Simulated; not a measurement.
# Zn6Tm2, a composed functional: a self-consistent calculation at fixed positions

Program: an electronic-structure code (development build), plane waves with its own PAW datasets. The cell is a known structure type with other elements put in, at an estimated volume. It was generated, and needn't be a real material.

## Input

Lengths are in Å, energies in eV and positions fractional. Keys for the starting density, mixing and convergence are left out.

```yaml
crystal:
  lattice:
    - [3.163156, 4.728034, 0.0]
    - [3.163156, -4.728034, 0.0]
    - [0.0, 0.0, -4.270684]
  atoms:
    - { symbol: Zn, position: [0.8249, 0.1751, 0.75] }
    - { symbol: Zn, position: [0.1751, 0.8249, 0.25] }
    - { symbol: Zn, position: [0.3079, 0.1179, 0.75] }
    - { symbol: Zn, position: [0.6921, 0.8821, 0.25] }
    - { symbol: Zn, position: [0.1179, 0.3079, 0.25] }
    - { symbol: Zn, position: [0.8821, 0.6921, 0.75] }
    - { symbol: Tm, position: [0.3679, 0.6321, 0.75] }
    - { symbol: Tm, position: [0.6321, 0.3679, 0.25] }
kpoints:
  mp_grid: { grid: [4, 4, 4], shift: [0.5, 0.5, 0.0] }
magnetization:
  spin_polarized: false
scf:
  occupations: { method: fermi_dirac }
  lower_state_search: "off"
hamiltonian:
  pseudopotentials: { kind: paw }
  xc: { exchange: { rpbe: 0.62, slater: 0.38 }, correlation: lyp }
basis:
  ecutwfc: 420
```

## Result

- Free energy: -45276.7557 eV per cell, -5659.5945 eV per atom (its zero depends on the PAW datasets)
- Energy extrapolated to zero smearing: -45276.3920 eV per cell
- Valence electrons: 118
- k-points at the start of the run: 18
- Spin: not polarised

Electrons near each atom are the smooth valence density's integral over a sphere (radii in Å: Zn 1.40, Tm 1.40). The spheres may overlap, only waves up to 11 Å⁻¹ are summed, and the values aren't ionic charges.

| Atom | Electrons |
|---|---|
| Zn 1 | 11.43 |
| Zn 2 | 11.43 |
| Zn 3 | 11.44 |
| Zn 4 | 11.44 |
| Zn 5 | 11.44 |
| Zn 6 | 11.44 |
| Tm 7 | 21.10 |
| Tm 8 | 21.10 |

Long-wave Fourier components of the smooth valence density, as the integral over the cell of the density times exp(-iG·r), in electrons:

| h k l | d, Å | Re | Im |
|---|---|---|---|
| 0 1 0 | 5.258 | -9.33 | 0.00 |
| 1 0 0 | 5.258 | -9.33 | 0.00 |
| 1 -1 0 | 4.728 | -0.44 | 0.00 |
| 0 1 1 | 3.315 | -13.3 | 0.00 |
| 0 1 -1 | 3.315 | 13.3 | 0.00 |
| 1 0 1 | 3.315 | 13.3 | 0.00 |
| 1 0 -1 | 3.315 | -13.3 | 0.00 |
| 1 -1 1 | 3.169 | -14.0 | 0.00 |
| 1 -1 -1 | 3.169 | 14.0 | 0.00 |
| 1 1 0 | 3.163 | 18.8 | 0.00 |
| 1 -2 0 | 2.821 | 6.36 | 0.00 |
| 2 -1 0 | 2.821 | 6.36 | 0.00 |
| 0 2 0 | 2.629 | -22.1 | 0.00 |
| 2 0 0 | 2.629 | -22.1 | 0.00 |

This state isn't known to be the ground state. Spin polarisation was switched off, and a magnetic state may lie much lower.
